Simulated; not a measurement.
# Cu2Bi4S8K2, RPBE: a self-consistent calculation at fixed positions

Program: an electronic-structure code (development build), plane waves with its own PAW datasets. The cell matches entry 1527007 of the Crystallography Open Database, at 0.981 times its volume per atom.

## Input

Lengths are in Å, energies in eV and positions fractional. Keys for the starting density, mixing and convergence are left out.

```yaml
crystal:
  lattice:
    - [2.0008098, 6.84109724, 0.0]
    - [2.0008098, -6.84109724, 0.0]
    - [0.0, 0.0, -14.16807633]
  atoms:
    - { symbol: Cu, position: [0.1484, 0.8516, 0.5202] }
    - { symbol: Cu, position: [0.8516, 0.1484, 0.0202] }
    - { symbol: Bi, position: [0.38567, 0.61433, 0.82351] }
    - { symbol: Bi, position: [0.61433, 0.38567, 0.32351] }
    - { symbol: S, position: [0.2556, 0.7444, 0.368] }
    - { symbol: S, position: [0.7444, 0.2556, 0.868] }
    - { symbol: S, position: [0.2681, 0.7319, 0.637] }
    - { symbol: S, position: [0.7319, 0.2681, 0.137] }
    - { symbol: Bi, position: [0.65449, 0.34551, 0.70689] }
    - { symbol: Bi, position: [0.34551, 0.65449, 0.20689] }
    - { symbol: S, position: [0.0168, 0.9832, 0.7745] }
    - { symbol: S, position: [0.9832, 0.0168, 0.2745] }
    - { symbol: K, position: [0.1122, 0.8878, 0.9955] }
    - { symbol: K, position: [0.8878, 0.1122, 0.4955] }
    - { symbol: S, position: [0.4318, 0.5682, 0.0001] }
    - { symbol: S, position: [0.5682, 0.4318, 0.5001] }
kpoints:
  mp_grid: { grid: [5, 5, 2], shift: [0.0, 0.0, 0.0] }
magnetization:
  spin_polarized: false
scf:
  occupations: { method: fermi_dirac }
  lower_state_search: "off"
hamiltonian:
  pseudopotentials: { kind: paw }
  xc: rpbe
basis:
  ecutwfc: 420
```

## Result

- Free energy: -73245.8982 eV per cell, -4577.8686 eV per atom (its zero depends on the PAW datasets)
- Energy extrapolated to zero smearing: -73245.8948 eV per cell
- Valence electrons: 164
- k-points at the start of the run: 18
- Spin: not polarised

Electrons near each atom are the smooth valence density's integral over a sphere (radii in Å: Cu 1.40, Bi 1.40, S 1.32, K 1.40). The spheres may overlap, only waves up to 11 Å⁻¹ are summed, and the values aren't ionic charges.

| Atom | Electrons |
|---|---|
| Cu 1 | 18.64 |
| Cu 2 | 18.64 |
| Bi 3 | 12.66 |
| Bi 4 | 12.66 |
| S 5 | 5.36 |
| S 6 | 5.36 |
| S 7 | 5.36 |
| S 8 | 5.36 |
| Bi 9 | 12.68 |
| Bi 10 | 12.68 |
| S 11 | 5.30 |
| S 12 | 5.30 |
| K 13 | 7.85 |
| K 14 | 7.85 |
| S 15 | 5.44 |
| S 16 | 5.44 |

Long-wave Fourier components of the smooth valence density, as its integral over the cell times exp(-iG·r), in electrons:

| h k l | d, Å | Re | Im |
|---|---|---|---|
| 0 0 2 | 7.084 | 10.5 | 2.46 |
| 1 -1 0 | 6.841 | -17.2 | 0.00 |
| 1 -1 1 | 6.160 | 5.88 | 41.1 |
| 1 -1 -1 | 6.160 | -5.88 | 41.1 |
| 1 -1 2 | 4.921 | -2.50 | 11.6 |
| 1 -1 -2 | 4.921 | -2.50 | -11.6 |
| 1 -1 3 | 3.886 | 1.60 | -7.69 |
| 1 -1 -3 | 3.886 | -1.60 | -7.69 |
| 1 0 0 | 3.841 | 2.28 | 0.00 |
| 0 1 0 | 3.841 | 2.28 | 0.00 |
| 1 0 1 | 3.707 | 0.44 | 14.0 |
| 1 0 -1 | 3.707 | -0.44 | 14.0 |
| 0 1 1 | 3.707 | -0.44 | -14.0 |
| 0 1 -1 | 3.707 | 0.44 | -14.0 |

This state isn't known to be the ground state.
